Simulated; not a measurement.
# BeScK3As2, PBE: a self-consistent calculation at fixed positions

Program: an electronic-structure code (development build), plane waves with its own PAW datasets. The cell is a crystal's, with a point defect. It was generated, and needn't be a real material.

## Input

Lengths are in Å, energies in eV and positions fractional. Keys for the starting density, mixing and convergence are left out.

```yaml
crystal:
  lattice:
    - [2.732131, 4.710902, 0.132417]
    - [-2.75647, 4.724954, -0.071052]
    - [0.316145, -3.091646, 8.509836]
  atoms:
    - { symbol: Be, position: [0.009417, 0.989544, 0.000296] }
    - { symbol: Sc, position: [0.382664, 0.361859, 0.120555] }
    - { symbol: K, position: [0.62193, 0.616803, 0.876247] }
    - { symbol: As, position: [0.103903, 0.072974, 0.239689] }
    - { symbol: As, position: [0.918692, 0.92174, 0.74316] }
    - { symbol: K, position: [0.228127, 0.206589, 0.63671] }
    - { symbol: K, position: [0.799281, 0.792802, 0.371821] }
kpoints:
  mp_grid: { grid: [4, 4, 2], shift: [0.5, 0.0, 0.0] }
magnetization:
  spin_polarized: false
scf:
  occupations: { method: fermi_dirac }
  lower_state_search: "off"
hamiltonian:
  pseudopotentials: { kind: paw }
  xc: pbe
basis:
  ecutwfc: 420
```

## Result

- Free energy: -16554.7199 eV per cell, -2364.9600 eV per atom (its zero depends on the PAW datasets)
- Energy extrapolated to zero smearing: -16554.5828 eV per cell
- Valence electrons: 70
- k-points at the start of the run: 16
- Spin: not polarised

Electrons near each atom are the smooth valence density's integral over a sphere (radii in Å: Be 1.31, Sc 1.40, K 1.40, As 1.40). The spheres may overlap, only waves up to 11 Å⁻¹ are summed, and the values aren't ionic charges.

| Atom | Electrons |
|---|---|
| Be 1 | 1.97 |
| Sc 2 | 9.26 |
| K 3 | 7.87 |
| As 4 | 14.05 |
| As 5 | 14.04 |
| K 6 | 7.86 |
| K 7 | 7.86 |

Long-wave Fourier components of the smooth valence density, as its integral over the cell times exp(-iG·r), in electrons:

| h k l | d, Å | Re | Im |
|---|---|---|---|
| 0 0 1 | 8.512 | 4.17 | -0.77 |
| 1 0 0 | 4.705 | 14.3 | -2.72 |
| 1 1 -1 | 4.628 | 16.1 | -1.89 |
| 0 1 0 | 4.622 | 16.8 | -1.33 |
| 0 1 -1 | 4.536 | 1.04 | -2.30 |
| 1 1 0 | 4.444 | 1.96 | 1.93 |
| 1 0 -1 | 4.334 | 2.68 | -2.64 |
| 0 0 2 | 4.256 | -24.0 | -3.93 |
| 1 0 1 | 3.931 | -18.5 | -0.47 |
| 1 1 -2 | 3.771 | -16.6 | 1.13 |
| 0 1 1 | 3.711 | -16.2 | -1.83 |
| 0 1 -2 | 3.581 | 0.90 | 1.95 |
| 1 1 1 | 3.488 | 1.18 | 0.30 |
| 1 0 -2 | 3.354 | 1.78 | 1.59 |

This state isn't known to be the ground state.
